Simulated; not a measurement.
# B4Co2Mo, PBE: a self-consistent calculation at fixed positions

Program: an electronic-structure code (development build), plane waves with its own PAW datasets. The cell is a known structure type with other elements put in, then strained and with its atoms displaced. It was generated, and needn't be a real material.

## Input

Lengths are in Å, energies in eV and positions fractional. Keys for the starting density, mixing and convergence are left out.

```yaml
crystal:
  lattice:
    - [0.028706, 0.079292, 2.926136]
    - [2.954936, -0.019592, 0.030092]
    - [1.423342, 6.192191, -1.279288]
  atoms:
    - { symbol: B, position: [0.926732, 0.572415, 0.887721] }
    - { symbol: B, position: [0.04389, 0.429996, 0.112508] }
    - { symbol: B, position: [0.366991, 0.616552, 0.750298] }
    - { symbol: B, position: [0.669396, 0.368968, 0.260378] }
    - { symbol: Co, position: [0.168305, 0.82259, 0.361845] }
    - { symbol: Co, position: [0.778611, 0.174718, 0.641482] }
    - { symbol: Mo, position: [0.487973, 0.992606, 0.991982] }
kpoints:
  mp_grid: { grid: [6, 6, 3], shift: [0.0, 0.5, 0.0] }
magnetization:
  spin_polarized: false
scf:
  occupations: { method: methfessel_paxton, width: 0.0163 }
  lower_state_search: "off"
hamiltonian:
  pseudopotentials: { kind: paw }
  xc: pbe
basis:
  ecutwfc: 420
```

## Result

- Free energy: -15830.6621 eV per cell, -2261.5232 eV per atom (its zero depends on the PAW datasets)
- Energy extrapolated to zero smearing: -15830.6621 eV per cell
- Valence electrons: 60
- k-points at the start of the run: 54
- Spin: not polarised

Electrons near each atom are the smooth valence density's integral over a sphere (radii in Å: B 1.15, Co 1.39, Mo 1.40). The spheres may overlap, only waves up to 11 Å⁻¹ are summed, and the values aren't ionic charges.

| Atom | Electrons |
|---|---|
| B 1 | 4.43 |
| B 2 | 4.34 |
| B 3 | 3.67 |
| B 4 | 3.52 |
| Co 5 | 17.31 |
| Co 6 | 17.38 |
| Mo 7 | 14.03 |

Long-wave Fourier components of the smooth valence density, as its integral over the cell times exp(-iG·r), in electrons:

| h k l | d, Å | Re | Im |
|---|---|---|---|
| 0 0 1 | 6.234 | -4.43 | 0.83 |
| 0 0 2 | 3.117 | 0.76 | 1.13 |
| 0 1 0 | 2.884 | 14.1 | 0.39 |
| 1 0 0 | 2.880 | 1.93 | 1.28 |
| 0 1 1 | 2.866 | 12.8 | 0.70 |
| 1 0 -1 | 2.812 | 5.46 | 2.47 |
| 1 0 1 | 2.454 | -24.2 | -4.26 |
| 0 1 -1 | 2.424 | -15.2 | -0.29 |
| 0 1 2 | 2.392 | -15.2 | 1.12 |
| 1 0 -2 | 2.332 | -24.6 | -3.81 |
| 1 1 0 | 2.099 | 14.5 | 2.62 |
| 0 0 3 | 2.078 | 21.3 | 0.15 |
| 1 -1 -1 | 2.057 | 14.4 | 3.05 |
| 1 1 1 | 2.007 | -19.3 | -3.10 |

This state isn't known to be the ground state.
